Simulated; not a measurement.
# Rb2TeBr6, r2SCAN with spin-orbit coupling: a self-consistent calculation at fixed positions

Program: an electronic-structure code (development build), plane waves with its own PAW datasets. The cell is a known structure type with other elements put in, at an estimated volume. It was generated, and needn't be a real material.

## Input

Lengths are in Å, energies in eV and positions fractional. Keys for the starting density, mixing and convergence are left out.

```yaml
crystal:
  lattice:
    - [0.0, 5.349043, 5.349043]
    - [5.349043, 0.0, 5.349043]
    - [5.349043, 5.349043, 0.0]
  atoms:
    - { symbol: Rb, position: [0.25, 0.25, 0.25] }
    - { symbol: Rb, position: [0.75, 0.75, 0.75] }
    - { symbol: Te, position: [0.0, 0.0, 0.0] }
    - { symbol: Br, position: [0.76, 0.24, 0.24] }
    - { symbol: Br, position: [0.24, 0.76, 0.24] }
    - { symbol: Br, position: [0.24, 0.76, 0.76] }
    - { symbol: Br, position: [0.76, 0.24, 0.76] }
    - { symbol: Br, position: [0.24, 0.24, 0.76] }
    - { symbol: Br, position: [0.76, 0.76, 0.24] }
kpoints:
  mp_grid: { grid: [3, 3, 3], shift: [0.0, 0.0, 0.0] }
magnetization:
  noncollinear: true
  spin_orbit: true
scf:
  occupations: { method: fermi_dirac, width: 0.0468 }
hamiltonian:
  pseudopotentials: { kind: paw_fr }
  xc: r2scan
basis:
  ecutwfc: 500
```

## Result

- Free energy: -30277.8779 eV per cell, -3364.2087 eV per atom (its zero depends on the PAW datasets)
- Energy extrapolated to zero smearing: -30277.8779 eV per cell
- Valence electrons: 76
- k-points at the start of the run: 4
- Spin: spinor wavefunctions, with every site's spin moment under 0.01 μB

Electrons near each atom are the smooth valence density's integral over a sphere (radii in Å: Rb 1.40, Te 1.40, Br 1.40). The spheres may overlap, only waves up to 11 Å⁻¹ are summed, and the values aren't ionic charges.

| Atom | Electrons |
|---|---|
| Rb 1 | 7.43 |
| Rb 2 | 7.43 |
| Te 3 | 14.09 |
| Br 4 | 6.14 |
| Br 5 | 6.14 |
| Br 6 | 6.14 |
| Br 7 | 6.14 |
| Br 8 | 6.14 |
| Br 9 | 6.14 |

Long-wave Fourier components of the smooth valence density, as its integral over the cell times exp(-iG·r), in electrons:

| h k l | d, Å | Re | Im |
|---|---|---|---|
| 0 0 1 | 6.176 | 15.7 | 0.00 |
| 0 1 0 | 6.176 | 15.7 | 0.00 |
| 1 0 0 | 6.176 | 15.7 | 0.00 |
| 1 1 1 | 6.176 | 15.7 | 0.00 |
| 0 1 1 | 5.349 | 10.3 | 0.00 |
| 1 0 1 | 5.349 | 10.3 | 0.00 |
| 1 1 0 | 5.349 | 10.3 | 0.00 |
| 0 1 -1 | 3.782 | 13.4 | 0.00 |
| 1 0 -1 | 3.782 | 13.4 | 0.00 |
| 1 1 2 | 3.782 | 13.4 | 0.00 |
| 1 2 1 | 3.782 | 13.4 | 0.00 |
| 1 -1 0 | 3.782 | 13.4 | 0.00 |
| 2 1 1 | 3.782 | 13.4 | 0.00 |
| 0 1 2 | 3.226 | 9.36 | 0.00 |

This state isn't known to be the ground state.
